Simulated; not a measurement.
# C6N2Br2, PBEsol: a self-consistent calculation at fixed positions

Program: an electronic-structure code (development build), plane waves with its own PAW datasets. The cell matches entry 7155755 of the Crystallography Open Database, at 0.986 times its volume per atom.

## Input

Lengths are in Å, energies in eV and positions fractional. Keys for the starting density, mixing and convergence are left out.

```yaml
crystal:
  lattice:
    - [5.070985, 0.0, 0.0]
    - [0.0, 6.144302, 0.0]
    - [-0.616978, 0.0, 6.143357]
  atoms:
    - { symbol: C, position: [0.0347, 0.25, 0.7405] }
    - { symbol: C, position: [0.9653, 0.75, 0.2595] }
    - { symbol: C, position: [0.8902, 0.25, 0.8805] }
    - { symbol: C, position: [0.1098, 0.75, 0.1195] }
    - { symbol: C, position: [0.7189, 0.25, 0.039] }
    - { symbol: C, position: [0.2811, 0.75, 0.961] }
    - { symbol: "N", position: [0.5766, 0.25, 0.1721] }
    - { symbol: "N", position: [0.4234, 0.75, 0.8279] }
    - { symbol: Br, position: [0.24708, 0.25, 0.52785] }
    - { symbol: Br, position: [0.75292, 0.75, 0.47215] }
kpoints:
  mp_grid: { grid: [4, 3, 3], shift: [0.0, 0.5, 0.0] }
magnetization:
  spin_polarized: false
scf:
  occupations: { method: fermi_dirac }
  lower_state_search: "off"
hamiltonian:
  pseudopotentials: { kind: paw }
  xc: pbesol
basis:
  ecutwfc: 420
```

## Result

- Free energy: -7701.4773 eV per cell, -770.1477 eV per atom (its zero depends on the PAW datasets)
- Energy extrapolated to zero smearing: -7701.4773 eV per cell
- Valence electrons: 48
- k-points at the start of the run: 14
- Spin: not polarised

Electrons near each atom are the smooth valence density's integral over a sphere (radii in Å: C 1.06, N 1.02, Br 1.40). The spheres may overlap, only waves up to 11 Å⁻¹ are summed, and the values aren't ionic charges.

| Atom | Electrons |
|---|---|
| C 1 | 4.49 |
| C 2 | 4.49 |
| C 3 | 4.78 |
| C 4 | 4.78 |
| C 5 | 5.05 |
| C 6 | 5.05 |
| N 7 | 5.27 |
| N 8 | 5.27 |
| Br 9 | 6.25 |
| Br 10 | 6.25 |

Long-wave Fourier components of the smooth valence density, as the integral over the cell of the density times exp(-iG·r), in electrons:

| h k l | d, Å | Re | Im |
|---|---|---|---|
| 0 0 1 | 6.143 | 4.62 | 0.00 |
| 1 0 0 | 5.046 | 2.55 | 0.00 |
| 0 1 1 | 4.344 | 2.96 | 0.00 |
| 0 1 -1 | 4.344 | -2.96 | 0.00 |
| 1 0 -1 | 4.106 | -6.37 | 0.00 |
| 1 1 0 | 3.899 | 3.50 | 0.00 |
| 1 -1 0 | 3.899 | -3.50 | 0.00 |
| 1 0 1 | 3.721 | 2.94 | 0.00 |
| 1 1 -1 | 3.414 | 1.62 | 0.00 |
| 1 -1 -1 | 3.414 | -1.62 | 0.00 |
| 1 1 1 | 3.183 | 27.2 | 0.00 |
| 1 -1 1 | 3.183 | -27.2 | 0.00 |
| 0 2 0 | 3.072 | -26.4 | 0.00 |
| 0 0 2 | 3.072 | 1.18 | 0.00 |

This state isn't known to be the ground state.
